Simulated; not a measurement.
# Fe2O8C4, PBE: a self-consistent calculation at fixed positions

Program: an electronic-structure code (development build), plane waves with its own PAW datasets. The cell is a crystal's, with a point defect. It was generated, and needn't be a real material.

## Input

Lengths are in Å, energies in eV and positions fractional. Keys for the starting density, mixing and convergence are left out.

```yaml
crystal:
  lattice:
    - [2.687528, -0.00429, 0.002092]
    - [1.350844, -4.416109, -0.01585]
    - [-0.007074, -0.034617, -9.083122]
  atoms:
    - { symbol: Fe, position: [0.16474, 0.780566, 0.76126] }
    - { symbol: Fe, position: [0.873516, 0.1947, 0.252663] }
    - { symbol: O, position: [0.37663, 0.328733, 0.910126] }
    - { symbol: C, position: [0.570379, 0.751158, 0.433269] }
    - { symbol: C, position: [0.630941, 0.690464, 0.066967] }
    - { symbol: C, position: [0.360593, 0.311491, 0.558248] }
    - { symbol: O, position: [0.031036, 0.980209, 0.010133] }
    - { symbol: O, position: [0.900283, 0.989741, 0.459656] }
    - { symbol: C, position: [0.458582, 0.057751, 0.741282] }
    - { symbol: O, position: [0.537196, 0.892761, 0.244391] }
    - { symbol: O, position: [0.282054, 0.5098, 0.363729] }
    - { symbol: O, position: [0.700168, 0.533808, 0.897668] }
    - { symbol: O, position: [0.680725, 0.541131, 0.618874] }
    - { symbol: O, position: [0.310072, 0.451908, 0.109605] }
  symmetry: { detect: false, time_reversal: true }
kpoints:
  mp_grid: { grid: [7, 4, 2], shift: [0.5, 0.5, 0.0] }
magnetization:
  spin_polarized: true
scf:
  occupations: { method: cold, width: 0.0343 }
  lower_state_search: "off"
hamiltonian:
  pseudopotentials: { kind: paw }
  xc: pbe
total_charge: 1
basis:
  ecutwfc: 420
```

## Result

- Free energy: -14480.0799 eV per cell, -1034.2914 eV per atom (its zero depends on the PAW datasets)
- Energy extrapolated to zero smearing: -14480.0803 eV per cell
- Valence electrons: 95
- k-points at the start of the run: 28
- Spin: collinear
- Total spin moment of the cell: about 2.0 μB

Electrons near each atom are the smooth valence density's integral over a sphere (radii in Å: Fe 1.40, O 0.95, C 1.06). The spheres may overlap, only waves up to 11 Å⁻¹ are summed, and the values aren't ionic charges. The spin moments are the program's own, from other spheres that don't overlap.

| Atom | Electrons | Spin moment, μB |
|---|---|---|
| Fe 1 | 16.53 | -1.76 |
| Fe 2 | 16.02 | 3.15 |
| O 3 | 5.52 | 0.00 |
| C 4 | 3.49 | -0.01 |
| C 5 | 3.45 | 0.02 |
| C 6 | 3.30 | -0.01 |
| O 7 | 5.39 | 0.05 |
| O 8 | 5.58 | 0.03 |
| C 9 | 3.71 | 0.14 |
| O 10 | 5.66 | 0.16 |
| O 11 | 5.56 | 0.06 |
| O 12 | 5.70 | 0.02 |
| O 13 | 5.60 | -0.01 |
| O 14 | 5.61 | 0.03 |

Long-wave Fourier components of the smooth valence density, as its integral over the cell times exp(-iG·r), in electrons:

| h k l | d, Å | Re | Im |
|---|---|---|---|
| 0 0 1 | 9.083 | 3.50 | -3.14 |
| 0 0 2 | 4.542 | -15.0 | 5.88 |
| 0 1 0 | 4.414 | -0.01 | 3.25 |
| 0 1 1 | 3.982 | -19.6 | -6.45 |
| 0 1 -1 | 3.958 | 14.9 | 3.83 |
| 0 1 2 | 3.177 | -7.94 | -1.33 |
| 0 1 -2 | 3.153 | -6.78 | -2.76 |
| 0 0 3 | 3.028 | 0.56 | 1.87 |
| 1 1 0 | 2.573 | 19.5 | 2.08 |
| 1 0 0 | 2.569 | 2.47 | -2.00 |
| 0 1 3 | 2.506 | 20.1 | -3.79 |
| 0 1 -3 | 2.488 | -22.8 | 2.52 |
| 1 1 1 | 2.476 | -1.49 | 0.21 |
| 1 1 -1 | 2.475 | 2.76 | -0.82 |

This state isn't known to be the ground state.
